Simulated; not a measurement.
# LaN, a composed functional: a self-consistent calculation at fixed positions

Program: an electronic-structure code (development build), plane waves with its own PAW datasets. The cell is a known structure type with other elements put in, at an estimated volume, with no exact symmetry. It was generated, and needn't be a real material.

## Input

Lengths are in Å, energies in eV and positions fractional. Keys for the starting density, mixing and convergence are left out.

```yaml
crystal:
  lattice:
    - [-0.01198132, 2.46835047, 2.5029278]
    - [2.44884763, 0.00493527, 2.4860102]
    - [2.47079378, 2.47338003, -0.01701088]
  atoms:
    - { symbol: La, position: [0.042187, 0.974566, 0.006752] }
    - { symbol: "N", position: [0.491431, 0.499735, 0.509595] }
kpoints:
  mp_grid: { grid: [6, 6, 6], shift: [0.5, 0.5, 0.0] }
magnetization:
  spin_polarized: false
scf:
  occupations: { method: gaussian, width: 0.1264 }
  lower_state_search: "off"
hamiltonian:
  pseudopotentials: { kind: paw }
  xc: { exchange: { pbe: 0.37, rpw86: 0.63 }, correlation: pbe }
basis:
  ecutwfc: 420
```

## Result

- Free energy: -6674.5201 eV per cell, -3337.2601 eV per atom (its zero depends on the PAW datasets)
- Energy extrapolated to zero smearing: -6674.5176 eV per cell
- Valence electrons: 16
- k-points at the start of the run: 108
- Spin: not polarised

Electrons near each atom are the smooth valence density's integral over a sphere (radii in Å: La 1.40, N 1.02). The spheres may overlap, only waves up to 11 Å⁻¹ are summed, and the values aren't ionic charges.

| Atom | Electrons |
|---|---|
| La 1 | 8.55 |
| N 2 | 4.95 |

Long-wave Fourier components of the smooth valence density, as its integral over the cell times exp(-iG·r), in electrons:

| h k l | d, Å | Re | Im |
|---|---|---|---|
| 0 0 1 | 2.879 | 0.37 | 0.05 |
| 1 0 0 | 2.871 | 0.23 | -1.20 |
| 1 1 1 | 2.853 | 0.29 | -0.55 |
| 0 1 0 | 2.845 | 0.28 | 0.60 |
| 1 1 0 | 2.503 | 5.85 | -0.12 |
| 1 0 1 | 2.468 | 5.60 | -0.83 |
| 0 1 1 | 2.466 | 5.68 | 0.13 |
| 1 0 -1 | 1.769 | 2.32 | 0.01 |
| 2 1 1 | 1.758 | 2.23 | -0.21 |
| 0 1 -1 | 1.757 | 2.26 | 0.24 |
| 1 1 2 | 1.748 | 2.22 | -0.23 |
| 1 2 1 | 1.745 | 2.22 | 0.00 |
| 1 -1 0 | 1.741 | 2.15 | -0.20 |
| 1 1 -1 | 1.512 | -0.89 | -0.15 |

This state isn't known to be the ground state.
